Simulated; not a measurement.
# Cd2Br4, r2SCAN: a self-consistent calculation at fixed positions

Program: an electronic-structure code (development build), plane waves with its own PAW datasets. The cell is strained, with displaced atoms. It was generated, and needn't be a real material.

## Input

Lengths are in Å, energies in eV and positions fractional. Keys for the starting density, mixing and convergence are left out.

```yaml
crystal:
  lattice:
    - [5.950676, 3.495627, -0.009437]
    - [-1.990308, 3.507317, 0.01095]
    - [-0.012685, -2.325611, 6.339895]
  atoms:
    - { symbol: Cd, position: [0.993357, 0.004728, 0.994036] }
    - { symbol: Cd, position: [0.485512, 0.481849, 0.993708] }
    - { symbol: Br, position: [0.119132, 0.395889, 0.759953] }
    - { symbol: Br, position: [0.62401, 0.882207, 0.761954] }
    - { symbol: Br, position: [0.365782, 0.104409, 0.250558] }
    - { symbol: Br, position: [0.866855, 0.625333, 0.253968] }
kpoints:
  mp_grid: { grid: [3, 5, 3], shift: [0.0, 0.5, 0.5] }
magnetization:
  spin_polarized: false
scf:
  occupations: { method: gaussian, width: 0.0211 }
  lower_state_search: "off"
hamiltonian:
  pseudopotentials: { kind: paw }
  xc: r2scan
basis:
  ecutwfc: 500
```

## Result

- Free energy: -27714.1211 eV per cell, -4619.0202 eV per atom (its zero depends on the PAW datasets)
- Energy extrapolated to zero smearing: -27714.1211 eV per cell
- Valence electrons: 68
- k-points at the start of the run: 23
- Spin: not polarised

Electrons near each atom are the smooth valence density's integral over a sphere (radii in Å: Cd 1.40, Br 1.40). The spheres may overlap, only waves up to 11 Å⁻¹ are summed, and the values aren't ionic charges.

| Atom | Electrons |
|---|---|
| Cd 1 | 18.56 |
| Cd 2 | 18.55 |
| Br 3 | 6.12 |
| Br 4 | 6.12 |
| Br 5 | 6.09 |
| Br 6 | 6.08 |

Long-wave Fourier components of the smooth valence density, as its integral over the cell times exp(-iG·r), in electrons:

| h k l | d, Å | Re | Im |
|---|---|---|---|
| 1 0 0 | 6.787 | 0.22 | -0.77 |
| 0 0 1 | 6.344 | 36.4 | 1.28 |
| 1 0 -1 | 5.120 | 0.04 | -0.91 |
| 1 0 1 | 4.265 | -0.12 | -0.78 |
| 0 1 0 | 3.849 | 0.22 | -1.52 |
| 0 1 -1 | 3.837 | -0.05 | -1.60 |
| 1 1 -1 | 3.444 | 29.8 | 2.09 |
| 1 -1 0 | 3.407 | 28.0 | 0.65 |
| 2 0 0 | 3.393 | 28.1 | 3.78 |
| 1 1 0 | 3.292 | 14.7 | 2.73 |
| 2 0 -1 | 3.247 | 15.0 | 1.11 |
| 1 -1 1 | 3.244 | 15.0 | 1.65 |
| 0 0 2 | 3.172 | 15.3 | 3.20 |
| 1 0 -2 | 3.097 | 0.07 | -0.72 |

This state isn't known to be the ground state.
